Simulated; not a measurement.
# GaILi2, PBE: a self-consistent calculation at fixed positions

Program: an electronic-structure code (development build), plane waves with its own PAW datasets. The cell is a known structure type with other elements put in, then strained and with its atoms displaced. It was generated, and needn't be a real material.

## Input

Lengths are in Å, energies in eV and positions fractional. Keys for the starting density, mixing and convergence are left out.

```yaml
crystal:
  lattice:
    - [0.010355, 3.590137, 3.517928]
    - [3.508573, 0.096948, 3.431335]
    - [3.565726, 3.560697, 0.039795]
  atoms:
    - { symbol: Ga, position: [0.97657, 0.949182, 0.061202] }
    - { symbol: I, position: [0.72672, 0.688038, 0.829008] }
    - { symbol: Li, position: [0.482501, 0.487389, 0.570389] }
    - { symbol: Li, position: [0.250927, 0.250842, 0.267165] }
kpoints:
  mp_grid: { grid: [5, 5, 5], shift: [0.5, 0.5, 0.0] }
magnetization:
  spin_polarized: false
scf:
  occupations: { method: fermi_dirac }
  lower_state_search: "off"
hamiltonian:
  pseudopotentials: { kind: paw }
  xc: pbe
basis:
  ecutwfc: 420
```

## Result

- Free energy: -11705.1603 eV per cell, -2926.2901 eV per atom (its zero depends on the PAW datasets)
- Energy extrapolated to zero smearing: -11705.1251 eV per cell
- Valence electrons: 36
- k-points at the start of the run: 63
- Spin: not polarised

Electrons near each atom are the smooth valence density's integral over a sphere (radii in Å: Ga 1.40, I 1.40, Li 1.40). The spheres may overlap, only waves up to 11 Å⁻¹ are summed, and the values aren't ionic charges.

| Atom | Electrons |
|---|---|
| Ga 1 | 11.84 |
| I 2 | 15.06 |
| Li 3 | 2.50 |
| Li 4 | 2.53 |

Long-wave Fourier components of the smooth valence density, as its integral over the cell times exp(-iG·r), in electrons:

| h k l | d, Å | Re | Im |
|---|---|---|---|
| 1 1 1 | 4.102 | 9.15 | -8.95 |
| 1 0 0 | 4.087 | 6.42 | 11.5 |
| 0 0 1 | 4.040 | 13.4 | 5.79 |
| 0 1 0 | 3.953 | 3.09 | 12.4 |
| 0 1 1 | 3.531 | -1.67 | 0.10 |
| 1 0 1 | 3.525 | -1.27 | 1.19 |
| 1 1 0 | 3.453 | -1.04 | -0.99 |
| 1 1 2 | 2.519 | 18.3 | -7.64 |
| 2 1 1 | 2.513 | 19.5 | 2.97 |
| 1 0 -1 | 2.486 | 16.7 | 10.2 |
| 1 -1 0 | 2.471 | 19.3 | -3.35 |
| 1 2 1 | 2.452 | 18.1 | 6.10 |
| 0 1 -1 | 2.423 | 14.2 | 12.5 |
| 2 1 2 | 2.152 | 7.79 | 4.96 |

This state isn't known to be the ground state.
